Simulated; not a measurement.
# Si2Zr2S2, PBE: a self-consistent calculation at fixed positions

Program: an electronic-structure code (development build), plane waves with its own PAW datasets. The cell is a known structure type with other elements put in, then strained and with its atoms displaced. It was generated, and needn't be a real material.

## Input

Lengths are in Å, energies in eV and positions fractional. Keys for the starting density, mixing and convergence are left out.

```yaml
crystal:
  lattice:
    - [3.487961, 0.019559, -0.004077]
    - [0.019559, 3.473448, 0.004904]
    - [-0.009035, 0.010869, 7.675672]
  atoms:
    - { symbol: Si, position: [0.008009, 0.994419, 0.983319] }
    - { symbol: Si, position: [0.54759, 0.507398, 0.008218] }
    - { symbol: Zr, position: [0.054736, 0.451049, 0.278118] }
    - { symbol: Zr, position: [0.525021, 0.98267, 0.703323] }
    - { symbol: S, position: [0.017679, 0.504887, 0.643507] }
    - { symbol: S, position: [0.52353, 0.022195, 0.380154] }
kpoints:
  mp_grid: { grid: [5, 5, 3], shift: [0.5, 0.5, 0.5] }
magnetization:
  spin_polarized: false
scf:
  occupations: { method: fermi_dirac }
  lower_state_search: "off"
hamiltonian:
  pseudopotentials: { kind: paw }
  xc: pbe
basis:
  ecutwfc: 420
```

## Result

- Free energy: -11449.1649 eV per cell, -1908.1942 eV per atom (its zero depends on the PAW datasets)
- Energy extrapolated to zero smearing: -11449.1366 eV per cell
- Valence electrons: 44
- k-points at the start of the run: 38
- Spin: not polarised

Electrons near each atom are the smooth valence density's integral over a sphere (radii in Å: Si 1.40, Zr 1.40, S 1.32). The spheres may overlap, only waves up to 11 Å⁻¹ are summed, and the values aren't ionic charges.

| Atom | Electrons |
|---|---|
| Si 1 | 3.73 |
| Si 2 | 3.73 |
| Zr 3 | 10.33 |
| Zr 4 | 10.41 |
| S 5 | 5.72 |
| S 6 | 5.73 |

Long-wave Fourier components of the smooth valence density, as its integral over the cell times exp(-iG·r), in electrons:

| h k l | d, Å | Re | Im |
|---|---|---|---|
| 0 0 1 | 7.676 | -5.40 | 0.42 |
| 0 0 2 | 3.838 | -10.4 | -1.30 |
| 1 0 0 | 3.488 | -0.25 | -0.74 |
| 0 1 0 | 3.473 | 0.27 | -1.59 |
| 1 0 -1 | 3.178 | 3.63 | 7.75 |
| 1 0 1 | 3.172 | -1.38 | -7.11 |
| 0 1 1 | 3.168 | -4.01 | 8.43 |
| 0 1 -1 | 3.161 | 1.88 | -7.44 |
| 1 0 -2 | 2.584 | -1.37 | 0.66 |
| 0 1 2 | 2.579 | 2.06 | 0.83 |
| 1 0 2 | 2.578 | -0.33 | 1.69 |
| 0 1 -2 | 2.572 | -0.28 | 1.13 |
| 0 0 3 | 2.558 | 10.1 | 0.48 |
| 1 1 0 | 2.475 | -11.6 | 0.96 |

This state isn't known to be the ground state.
